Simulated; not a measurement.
# O3LaV, PBE with spin-orbit coupling: a self-consistent calculation at fixed positions

Program: an electronic-structure code (development build), plane waves with its own PAW datasets. The cell is strained, with displaced atoms. It was generated, and needn't be a real material.

## Input

Lengths are in Å, energies in eV and positions fractional. Keys for the starting density, mixing and convergence are left out.

```yaml
crystal:
  lattice:
    - [3.938847, -0.02495, 0.027129]
    - [-0.02495, 3.885153, 0.028711]
    - [0.027129, 0.028711, 3.873894]
  atoms:
    - { symbol: O, position: [0.490693, 0.523382, 0.984129] }
    - { symbol: O, position: [0.982683, 0.470819, 0.482739] }
    - { symbol: O, position: [0.499512, 0.995058, 0.503381] }
    - { symbol: La, position: [0.011437, 0.005652, 0.998129] }
    - { symbol: V, position: [0.495777, 0.518415, 0.520131], spin: 2, spin_axis: [0.007, 0.00741, 0.99995] }
kpoints:
  mp_grid: { grid: [5, 5, 5], shift: [0.0, 0.0, 0.5] }
magnetization:
  noncollinear: true
  spin_orbit: true
scf:
  occupations: { method: fermi_dirac }
hamiltonian:
  pseudopotentials: { kind: paw_fr }
  xc: pbe
basis:
  ecutwfc: 420
```

## Result

- Free energy: -10876.8147 eV per cell, -2175.3629 eV per atom (its zero depends on the PAW datasets)
- Energy extrapolated to zero smearing: -10876.7642 eV per cell
- Valence electrons: 42
- k-points at the start of the run: 125
- Spin: spinor wavefunctions
- Total spin moment of the cell: about (0.0, 0.0, 1.8) μB

Electrons near each atom are the smooth valence density's integral over a sphere (radii in Å: O 0.95, La 1.40, V 1.40). The spheres may overlap, only waves up to 11 Å⁻¹ are summed, and the values aren't ionic charges. The spin moments are the program's own, under a smooth weight round each atom that overlaps its neighbours', so an atom can show some of a neighbour's spin and they needn't add up to the total.

| Atom | Electrons | Spin moment (x, y, z), μB |
|---|---|---|
| O 1 | 5.77 | 0.00, 0.00, 0.20 |
| O 2 | 5.73 | 0.00, 0.00, 0.19 |
| O 3 | 5.75 | 0.00, 0.00, 0.18 |
| La 4 | 8.15 | 0.00, 0.00, 0.08 |
| V 5 | 13.57 | 0.01, 0.01, 1.35 |

Long-wave Fourier components of the smooth valence density, as the integral over the cell of the density times exp(-iG·r), in electrons:

| h k l | d, Å | Re | Im |
|---|---|---|---|
| 1 0 0 | 3.938 | -9.07 | -0.45 |
| 0 1 0 | 3.885 | -8.85 | 0.89 |
| 0 0 1 | 3.873 | -8.98 | 1.35 |
| 1 -1 0 | 2.784 | 6.93 | 2.32 |
| 1 0 1 | 2.781 | 7.19 | -2.70 |
| 0 1 1 | 2.764 | 6.62 | -0.58 |
| 1 1 0 | 2.748 | 7.08 | -2.83 |
| 1 0 -1 | 2.742 | 6.84 | 1.19 |
| 0 1 -1 | 2.723 | 6.99 | 1.06 |
| 1 1 1 | 2.263 | 6.15 | 2.70 |
| 1 -1 -1 | 2.261 | 6.43 | -2.17 |
| 1 -1 1 | 2.260 | 6.09 | 0.86 |
| 1 1 -1 | 2.220 | 5.92 | -0.31 |
| 2 0 0 | 1.969 | 15.7 | 1.12 |

This state isn't known to be the ground state.
